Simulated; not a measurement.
# Ni2Rh4Se8, r2SCAN: a self-consistent calculation at fixed positions

Program: an electronic-structure code (development build), plane waves with its own PAW datasets. The cell is a slab in vacuum. It was generated, and needn't be a real material.

## Input

Lengths are in Å, energies in eV and positions fractional. Keys for the starting density, mixing and convergence are left out.

```yaml
crystal:
  lattice:
    - [6.446854, 0.0, 0.0]
    - [2.894768, 5.892468, 0.0]
    - [0.0, 0.0, 21.009893]
  atoms:
    - { symbol: Ni, position: [0.884349, 0.013281, 0.086055], spin: 2.0 }
    - { symbol: Ni, position: [0.637763, 0.1202, 0.247317], spin: -2.0 }
    - { symbol: Rh, position: [0.384797, 0.714957, 0.126721], spin: -1.0 }
    - { symbol: Rh, position: [0.13636, 0.862008, 0.28755], spin: 1.0 }
    - { symbol: Rh, position: [0.429287, 0.293178, 0.037471], spin: -1.0 }
    - { symbol: Rh, position: [0.231575, 0.350381, 0.204756], spin: 1.0 }
    - { symbol: Se, position: [0.573875, 0.043816, 0.140699] }
    - { symbol: Se, position: [0.362894, 0.088913, 0.315965] }
    - { symbol: Se, position: [0.246173, 0.024203, 0.013752] }
    - { symbol: Se, position: [0.019228, 0.114472, 0.186125] }
    - { symbol: Se, position: [0.692898, 0.47601, 0.059698] }
    - { symbol: Se, position: [0.502649, 0.5475, 0.227113] }
    - { symbol: Se, position: [0.112385, 0.579353, 0.100447] }
    - { symbol: Se, position: [0.883201, 0.67689, 0.258008] }
kpoints:
  mp_grid: { grid: [3, 3, 1], shift: [0.0, 0.0, 0.0] }
magnetization:
  spin_polarized: true
scf:
  occupations: { method: gaussian, width: 0.0531 }
hamiltonian:
  pseudopotentials: { kind: paw }
  xc: r2scan
basis:
  ecutwfc: 500
```

## Result

- Free energy: -81175.6712 eV per cell, -5798.2622 eV per atom (its zero depends on the PAW datasets)
- Energy extrapolated to zero smearing: -81175.6662 eV per cell
- Valence electrons: 232
- k-points at the start of the run: 5
- Spin: collinear

Electrons near each atom are the smooth valence density's integral over a sphere (radii in Å: Ni 1.38, Rh 1.40, Se 1.40). The spheres may overlap, only waves up to 11 Å⁻¹ are summed, and the values aren't ionic charges. The spin moments are the program's own, from other spheres that don't overlap.

| Atom | Electrons | Spin moment, μB |
|---|---|---|
| Ni 1 | 17.49 | -0.15 |
| Ni 2 | 17.54 | -0.82 |
| Rh 3 | 16.30 | 0.02 |
| Rh 4 | 16.02 | 0.11 |
| Rh 5 | 16.10 | 0.13 |
| Rh 6 | 16.23 | -0.09 |
| Se 7 | 15.10 | -0.03 |
| Se 8 | 14.90 | -0.09 |
| Se 9 | 14.79 | 0.03 |
| Se 10 | 14.96 | -0.02 |
| Se 11 | 14.98 | 0.00 |
| Se 12 | 15.04 | 0.00 |
| Se 13 | 15.12 | -0.01 |
| Se 14 | 14.93 | -0.05 |

Long-wave Fourier components of the smooth valence density, as the integral over the cell of the density times exp(-iG·r), in electrons:

| h k l | d, Å | Re | Im |
|---|---|---|---|
| 0 0 1 | 21.010 | 99.2 | -165 |
| 0 0 2 | 10.505 | -46.4 | -86.5 |
| 0 0 3 | 7.003 | -3.58 | 1.35 |
| 0 1 0 | 5.893 | 26.2 | -14.5 |
| 1 0 0 | 5.786 | -16.7 | -25.1 |
| 0 1 1 | 5.674 | -3.36 | -31.3 |
| 0 1 -1 | 5.674 | 4.92 | 5.70 |
| 1 0 1 | 5.579 | -22.7 | 1.66 |
| 1 0 -1 | 5.579 | 4.72 | -15.4 |
| 1 1 0 | 5.521 | 10.8 | 21.7 |
| 1 1 1 | 5.340 | 37.9 | 1.39 |
| 1 1 -1 | 5.340 | -6.64 | 11.6 |
| 0 0 4 | 5.253 | 29.2 | -38.4 |
| 0 1 2 | 5.139 | -13.3 | 0.82 |

This state isn't known to be the ground state.
